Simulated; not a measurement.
# Rh7Ba4B8, a composed functional: a self-consistent calculation at fixed positions

Program: an electronic-structure code (development build), plane waves with its own PAW datasets. The cell is a crystal's, with a point defect. It was generated, and needn't be a real material.

## Input

Lengths are in Å, energies in eV and positions fractional. Keys for the starting density, mixing and convergence are left out.

```yaml
crystal:
  lattice:
    - [-0.023539, 7.838108, 0.03249]
    - [7.866983, -0.023539, -0.007173]
    - [1.966014, 1.930301, -5.63859]
  atoms:
    - { symbol: Rh, position: [0.346877, 0.126154, 0.507914] }
    - { symbol: Rh, position: [0.351345, 0.630087, 0.520063] }
    - { symbol: Rh, position: [0.863724, 0.112319, 0.491261] }
    - { symbol: Rh, position: [0.872188, 0.623248, 0.462759] }
    - { symbol: Rh, position: [0.145956, 0.869418, 0.45864] }
    - { symbol: Rh, position: [0.633495, 0.356194, 0.493752] }
    - { symbol: Rh, position: [0.638826, 0.865053, 0.466807] }
    - { symbol: Ba, position: [0.032813, 0.993475, 0.007637] }
    - { symbol: Ba, position: [0.987851, 0.512448, 0.007866] }
    - { symbol: Ba, position: [0.490215, 0.022602, 0.97834] }
    - { symbol: Ba, position: [0.492379, 0.483671, 0.02233] }
    - { symbol: B, position: [0.137557, 0.14956, 0.390205] }
    - { symbol: B, position: [0.175573, 0.621184, 0.363705] }
    - { symbol: B, position: [0.631547, 0.15016, 0.377966] }
    - { symbol: B, position: [0.668214, 0.664107, 0.346737] }
    - { symbol: B, position: [0.316715, 0.330647, 0.639181] }
    - { symbol: B, position: [0.31944, 0.839114, 0.637526] }
    - { symbol: B, position: [0.860193, 0.352226, 0.638901] }
    - { symbol: B, position: [0.824645, 0.832723, 0.668803] }
kpoints:
  mp_grid: { grid: [3, 3, 3], shift: [0.0, 0.5, 0.5] }
magnetization:
  spin_polarized: false
scf:
  occupations: { method: fermi_dirac }
  lower_state_search: "off"
hamiltonian:
  pseudopotentials: { kind: paw }
  xc: { exchange: b88, correlation: pbe }
basis:
  ecutwfc: 420
```

## Result

- Free energy: -70087.7980 eV per cell, -3688.8315 eV per atom (its zero depends on the PAW datasets)
- Energy extrapolated to zero smearing: -70087.6656 eV per cell
- Valence electrons: 183
- k-points at the start of the run: 14
- Spin: not polarised

Electrons near each atom are the smooth valence density's integral over a sphere (radii in Å: Rh 1.40, Ba 1.40, B 1.15). The spheres may overlap, only waves up to 11 Å⁻¹ are summed, and the values aren't ionic charges.

| Atom | Electrons |
|---|---|
| Rh 1 | 16.81 |
| Rh 2 | 16.75 |
| Rh 3 | 16.62 |
| Rh 4 | 16.68 |
| Rh 5 | 16.71 |
| Rh 6 | 16.58 |
| Rh 7 | 16.67 |
| Ba 8 | 7.42 |
| Ba 9 | 7.40 |
| Ba 10 | 7.40 |
| Ba 11 | 7.38 |
| B 12 | 2.94 |
| B 13 | 2.81 |
| B 14 | 3.07 |
| B 15 | 3.12 |
| B 16 | 2.65 |
| B 17 | 3.08 |
| B 18 | 2.58 |
| B 19 | 2.65 |

Long-wave Fourier components of the smooth valence density, as its integral over the cell times exp(-iG·r), in electrons:

| h k l | d, Å | Re | Im |
|---|---|---|---|
| 0 1 0 | 7.425 | 12.0 | 10.9 |
| 1 0 0 | 7.423 | -7.74 | 6.40 |
| 0 0 1 | 5.645 | -86.6 | -9.20 |
| 1 -1 0 | 5.569 | -2.32 | -18.2 |
| 0 1 1 | 5.443 | -5.55 | -11.0 |
| 1 0 1 | 5.406 | 12.7 | -13.0 |
| 1 1 0 | 4.979 | 12.5 | 1.12 |
| 1 1 1 | 4.962 | -13.7 | 0.14 |
| 1 -1 -1 | 3.979 | 6.58 | 9.72 |
| 1 -1 1 | 3.950 | -1.67 | 7.22 |
| 1 0 -1 | 3.927 | 2.20 | -4.03 |
| 0 1 -1 | 3.913 | -14.9 | -7.81 |
| 0 2 1 | 3.716 | 21.0 | 11.7 |
| 0 2 0 | 3.712 | 9.61 | -13.9 |

This state isn't known to be the ground state.
